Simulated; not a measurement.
# As12Re2K4, r2SCAN: a self-consistent calculation at fixed positions

Program: an electronic-structure code (development build), plane waves with its own PAW datasets. The cell is disordered. It was generated, and needn't be a real material.

## Input

Lengths are in Å, energies in eV and positions fractional. Keys for the starting density, mixing and convergence are left out.

```yaml
crystal:
  lattice:
    - [7.326865, 0.986258, 0.259939]
    - [-0.194499, 7.087752, -0.36142]
    - [-1.153007, 0.171019, 7.935833]
  atoms:
    - { symbol: As, position: [0.661736, 0.742204, 0.140259] }
    - { symbol: As, position: [0.230243, 0.112864, 0.420209] }
    - { symbol: As, position: [0.030101, 0.948304, 0.628844] }
    - { symbol: As, position: [0.153788, 0.736589, 0.188273] }
    - { symbol: As, position: [0.03522, 0.384231, 0.203484] }
    - { symbol: As, position: [0.97169, 0.502006, 0.495779] }
    - { symbol: As, position: [0.323126, 0.424224, 0.081455] }
    - { symbol: As, position: [0.660646, 0.69133, 0.44831] }
    - { symbol: As, position: [0.523622, 0.162537, 0.857742] }
    - { symbol: As, position: [0.384401, 0.073031, 0.118773] }
    - { symbol: As, position: [0.692509, 0.965883, 0.648045] }
    - { symbol: As, position: [0.28588, 0.761757, 0.487939] }
    - { symbol: Re, position: [0.179975, 0.273313, 0.727248] }
    - { symbol: Re, position: [0.499327, 0.441323, 0.626038] }
    - { symbol: K, position: [0.338466, 0.763704, 0.867664] }
    - { symbol: K, position: [0.675286, 0.289645, 0.297811] }
    - { symbol: K, position: [0.921495, 0.046797, 0.982884] }
    - { symbol: K, position: [0.860671, 0.568268, 0.852987] }
kpoints:
  mp_grid: { grid: [3, 3, 3], shift: [0.5, 0.5, 0.5] }
magnetization:
  spin_polarized: false
scf:
  occupations: { method: fermi_dirac }
  lower_state_search: "off"
hamiltonian:
  pseudopotentials: { kind: paw }
  xc: r2scan
basis:
  ecutwfc: 500
```

## Result

- Free energy: -86297.4187 eV per cell, -4794.3010 eV per atom (its zero depends on the PAW datasets)
- Energy extrapolated to zero smearing: -86297.2117 eV per cell
- Valence electrons: 246
- k-points at the start of the run: 14
- Spin: not polarised

Electrons near each atom are the smooth valence density's integral over a sphere (radii in Å: As 1.40, Re 1.40, K 1.40). The spheres may overlap, only waves up to 11 Å⁻¹ are summed, and the values aren't ionic charges.

| Atom | Electrons |
|---|---|
| As 1 | 13.89 |
| As 2 | 13.91 |
| As 3 | 14.10 |
| As 4 | 13.96 |
| As 5 | 14.07 |
| As 6 | 14.01 |
| As 7 | 14.06 |
| As 8 | 14.11 |
| As 9 | 14.14 |
| As 10 | 13.99 |
| As 11 | 14.05 |
| As 12 | 14.07 |
| Re 13 | 13.31 |
| Re 14 | 13.27 |
| K 15 | 8.01 |
| K 16 | 7.96 |
| K 17 | 7.94 |
| K 18 | 7.94 |

Long-wave Fourier components of the smooth valence density, as its integral over the cell times exp(-iG·r), in electrons:

| h k l | d, Å | Re | Im |
|---|---|---|---|
| 0 0 1 | 7.976 | -17.7 | -5.10 |
| 1 0 0 | 7.318 | -6.02 | -27.0 |
| 0 1 0 | 7.060 | -0.88 | 2.51 |
| 1 0 -1 | 5.691 | -1.97 | 1.17 |
| 1 1 0 | 5.362 | -26.3 | -1.89 |
| 0 1 -1 | 5.325 | -9.18 | -33.4 |
| 0 1 1 | 5.249 | 15.0 | 1.99 |
| 1 0 1 | 5.136 | -25.2 | -11.4 |
| 1 -1 0 | 4.840 | 8.54 | -4.89 |
| 1 1 -1 | 4.639 | 9.75 | 10.1 |
| 1 1 1 | 4.282 | -29.6 | 34.9 |
| 1 -1 -1 | 4.249 | -5.97 | -10.9 |
| 1 -1 1 | 4.035 | -9.45 | 19.7 |
| 0 0 2 | 3.988 | 7.49 | -36.7 |

This state isn't known to be the ground state.
